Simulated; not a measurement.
# K6As4Mg, PBE: a self-consistent calculation at fixed positions

Program: an electronic-structure code (development build), plane waves with its own PAW datasets. The cell is a slab in vacuum. It was generated, and needn't be a real material.

## Input

Lengths are in Å, energies in eV and positions fractional. Keys for the starting density, mixing and convergence are left out.

```yaml
crystal:
  lattice:
    - [4.444194, 0.0, 0.0]
    - [0.121907, -8.882616, 0.0]
    - [0.0, 0.0, 20.29865]
  atoms:
    - { symbol: K, position: [0.459881, 0.851796, 0.183593] }
    - { symbol: K, position: [0.453568, 0.655005, 0.347596] }
    - { symbol: K, position: [0.462144, 0.433666, 0.187438] }
    - { symbol: K, position: [0.944308, 0.346309, 0.311187] }
    - { symbol: K, position: [0.987812, 0.646105, 0.082949] }
    - { symbol: K, position: [0.977001, 0.943408, 0.31584] }
    - { symbol: As, position: [0.988648, 0.650914, 0.233468] }
    - { symbol: Mg, position: [0.994013, 0.143638, 0.108747] }
    - { symbol: As, position: [0.492245, 0.415576, 0.04412] }
    - { symbol: As, position: [0.477899, 0.146882, 0.246204] }
    - { symbol: As, position: [0.488242, 0.864481, 0.034519] }
kpoints:
  mp_grid: { grid: [4, 2, 1], shift: [0.0, 0.0, 0.0] }
magnetization:
  spin_polarized: false
scf:
  occupations: { method: fermi_dirac }
  lower_state_search: "off"
hamiltonian:
  pseudopotentials: { kind: paw }
  xc: pbe
basis:
  ecutwfc: 420
```

## Result

- Free energy: -30571.0332 eV per cell, -2779.1848 eV per atom (its zero depends on the PAW datasets)
- Energy extrapolated to zero smearing: -30570.8350 eV per cell
- Valence electrons: 124
- k-points at the start of the run: 6
- Spin: not polarised

Electrons near each atom are the smooth valence density's integral over a sphere (radii in Å: K 1.40, As 1.40, Mg 1.40). The spheres may overlap, only waves up to 11 Å⁻¹ are summed, and the values aren't ionic charges.

| Atom | Electrons |
|---|---|
| K 1 | 7.98 |
| K 2 | 7.88 |
| K 3 | 8.00 |
| K 4 | 7.91 |
| K 5 | 7.94 |
| K 6 | 7.91 |
| As 7 | 14.08 |
| Mg 8 | 8.51 |
| As 9 | 13.66 |
| As 10 | 13.95 |
| As 11 | 13.64 |

Long-wave Fourier components of the smooth valence density, as its integral over the cell times exp(-iG·r), in electrons:

| h k l | d, Å | Re | Im |
|---|---|---|---|
| 0 0 1 | 20.299 | 41.3 | -87.3 |
| 0 0 2 | 10.149 | -23.5 | -26.2 |
| 0 1 0 | 8.883 | -5.96 | 9.01 |
| 0 1 1 | 8.138 | 1.18 | 6.59 |
| 0 1 -1 | 8.138 | -6.59 | 0.01 |
| 0 0 3 | 6.766 | 18.3 | 2.34 |
| 0 1 2 | 6.684 | -2.11 | 5.82 |
| 0 1 -2 | 6.684 | -1.62 | 1.55 |
| 0 1 3 | 5.383 | 2.84 | 7.61 |
| 0 1 -3 | 5.383 | -4.14 | 0.05 |
| 0 0 4 | 5.075 | 21.4 | -29.0 |
| 1 0 0 | 4.444 | -16.2 | -3.43 |
| 0 2 0 | 4.441 | -3.85 | 0.32 |
| 0 1 4 | 4.406 | -1.31 | 1.25 |

This state isn't known to be the ground state.
